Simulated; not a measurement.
# O3Sr2Cu, PBE with spin-orbit coupling: a self-consistent calculation at fixed positions

Program: an electronic-structure code (development build), plane waves with its own PAW datasets. The cell is strained, with displaced atoms. It was generated, and needn't be a real material.

## Input

Lengths are in Å, energies in eV and positions fractional. Keys for the starting density, mixing and convergence are left out.

```yaml
crystal:
  lattice:
    - [-0.036977, 0.007216, 3.448762]
    - [-0.086256, -4.038573, -0.008066]
    - [6.362513, 2.155729, -1.787459]
  atoms:
    - { symbol: O, position: [0.02411, 0.007192, 0.990651] }
    - { symbol: Sr, position: [0.395549, 0.824699, 0.69061] }
    - { symbol: Sr, position: [0.67884, 0.131525, 0.309817] }
    - { symbol: Cu, position: [0.946484, 0.499414, 0.001125], spin: 1, spin_axis: [0.91527, 0.31011, -0.25713] }
    - { symbol: O, position: [0.155559, 0.637845, 0.304937] }
    - { symbol: O, position: [0.824657, 0.361556, 0.671783] }
kpoints:
  mp_grid: { grid: [5, 5, 3], shift: [0.5, 0.5, 0.5] }
magnetization:
  noncollinear: true
  spin_orbit: true
scf:
  occupations: { method: fermi_dirac }
hamiltonian:
  pseudopotentials: { kind: paw_fr }
  xc: pbe
basis:
  ecutwfc: 420
```

## Result

- Free energy: -15421.9312 eV per cell, -2570.3219 eV per atom (its zero depends on the PAW datasets)
- Energy extrapolated to zero smearing: -15421.9078 eV per cell
- Valence electrons: 57
- k-points at the start of the run: 75
- Spin: spinor wavefunctions, with every site's spin moment under 0.01 μB

Electrons near each atom are the smooth valence density's integral over a sphere (radii in Å: O 0.95, Sr 1.40, Cu 1.40). The spheres may overlap, only waves up to 11 Å⁻¹ are summed, and the values aren't ionic charges.

| Atom | Electrons |
|---|---|
| O 1 | 5.63 |
| Sr 2 | 8.20 |
| Sr 3 | 8.20 |
| Cu 4 | 18.80 |
| O 5 | 5.64 |
| O 6 | 5.64 |

Long-wave Fourier components of the smooth valence density, as its integral over the cell times exp(-iG·r), in electrons:

| h k l | d, Å | Re | Im |
|---|---|---|---|
| 0 0 1 | 6.295 | 12.8 | -0.12 |
| 0 1 -1 | 3.893 | -8.57 | 0.56 |
| 0 1 0 | 3.795 | -10.6 | 0.63 |
| 1 0 -1 | 3.344 | 19.5 | 5.22 |
| 1 0 0 | 3.308 | 17.4 | 6.08 |
| 0 0 2 | 3.148 | 5.85 | -0.58 |
| 0 1 -2 | 2.974 | -9.92 | -3.57 |
| 0 1 1 | 2.848 | -9.76 | -0.41 |
| 1 0 -2 | 2.693 | 16.5 | 2.45 |
| 1 0 1 | 2.637 | 16.1 | 1.18 |
| 1 -1 0 | 2.628 | -24.2 | -2.55 |
| 1 1 -1 | 2.615 | -24.7 | -4.82 |
| 1 1 -2 | 2.454 | -1.69 | -6.31 |
| 1 -1 1 | 2.435 | -2.30 | -4.53 |

This state isn't known to be the ground state.
